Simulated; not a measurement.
# Al2O2Br2, PBEsol: a self-consistent calculation at fixed positions

Program: an electronic-structure code (development build), plane waves with its own PAW datasets. The cell is a known structure type with other elements put in, then strained and with its atoms displaced. It was generated, and needn't be a real material.

## Input

Lengths are in Å, energies in eV and positions fractional. Keys for the starting density, mixing and convergence are left out.

```yaml
crystal:
  lattice:
    - [3.758874, 0.01886, 0.00634]
    - [0.018808, 3.772577, -0.048723]
    - [0.013432, -0.103519, 7.986737]
  atoms:
    - { symbol: Al, position: [0.015237, 0.538555, 0.077301] }
    - { symbol: Al, position: [0.44547, 0.982701, 0.96631] }
    - { symbol: O, position: [0.002945, 0.95022, 0.952871] }
    - { symbol: O, position: [0.516247, 0.456417, 0.026472] }
    - { symbol: Br, position: [0.949611, 0.971369, 0.318754] }
    - { symbol: Br, position: [0.486331, 0.466079, 0.716857] }
kpoints:
  mp_grid: { grid: [5, 5, 3], shift: [0.5, 0.5, 0.0] }
magnetization:
  spin_polarized: false
scf:
  occupations: { method: cold, width: 0.0101 }
  lower_state_search: "off"
hamiltonian:
  pseudopotentials: { kind: paw }
  xc: pbesol
basis:
  ecutwfc: 420
```

## Result

- Free energy: -7648.0670 eV per cell, -1274.6778 eV per atom (its zero depends on the PAW datasets)
- Energy extrapolated to zero smearing: -7648.0670 eV per cell
- Valence electrons: 32
- k-points at the start of the run: 38
- Spin: not polarised

Electrons near each atom are the smooth valence density's integral over a sphere (radii in Å: Al 1.40, O 0.95, Br 1.40). The spheres may overlap, only waves up to 11 Å⁻¹ are summed, and the values aren't ionic charges.

| Atom | Electrons |
|---|---|
| Al 1 | 2.79 |
| Al 2 | 3.42 |
| O 3 | 5.83 |
| O 4 | 5.81 |
| Br 5 | 6.03 |
| Br 6 | 6.10 |

Long-wave Fourier components of the smooth valence density, as its integral over the cell times exp(-iG·r), in electrons:

| h k l | d, Å | Re | Im |
|---|---|---|---|
| 0 0 1 | 7.985 | 11.4 | 0.74 |
| 0 0 2 | 3.992 | 3.68 | 2.22 |
| 0 1 0 | 3.772 | -0.04 | 0.42 |
| 1 0 0 | 3.759 | -0.12 | 0.86 |
| 0 1 -1 | 3.445 | -1.53 | 4.37 |
| 1 0 1 | 3.405 | 0.69 | -4.96 |
| 1 0 -1 | 3.396 | -2.15 | 4.36 |
| 0 1 1 | 3.377 | -0.03 | -3.69 |
| 0 1 -2 | 2.778 | 1.81 | -6.38 |
| 1 0 2 | 2.742 | -0.22 | 5.75 |
| 1 0 -2 | 2.732 | 0.49 | -6.01 |
| 0 1 2 | 2.707 | -1.38 | 6.66 |
| 1 1 0 | 2.676 | 11.9 | 3.68 |
| 0 0 3 | 2.662 | 9.70 | 0.00 |

This state isn't known to be the ground state.
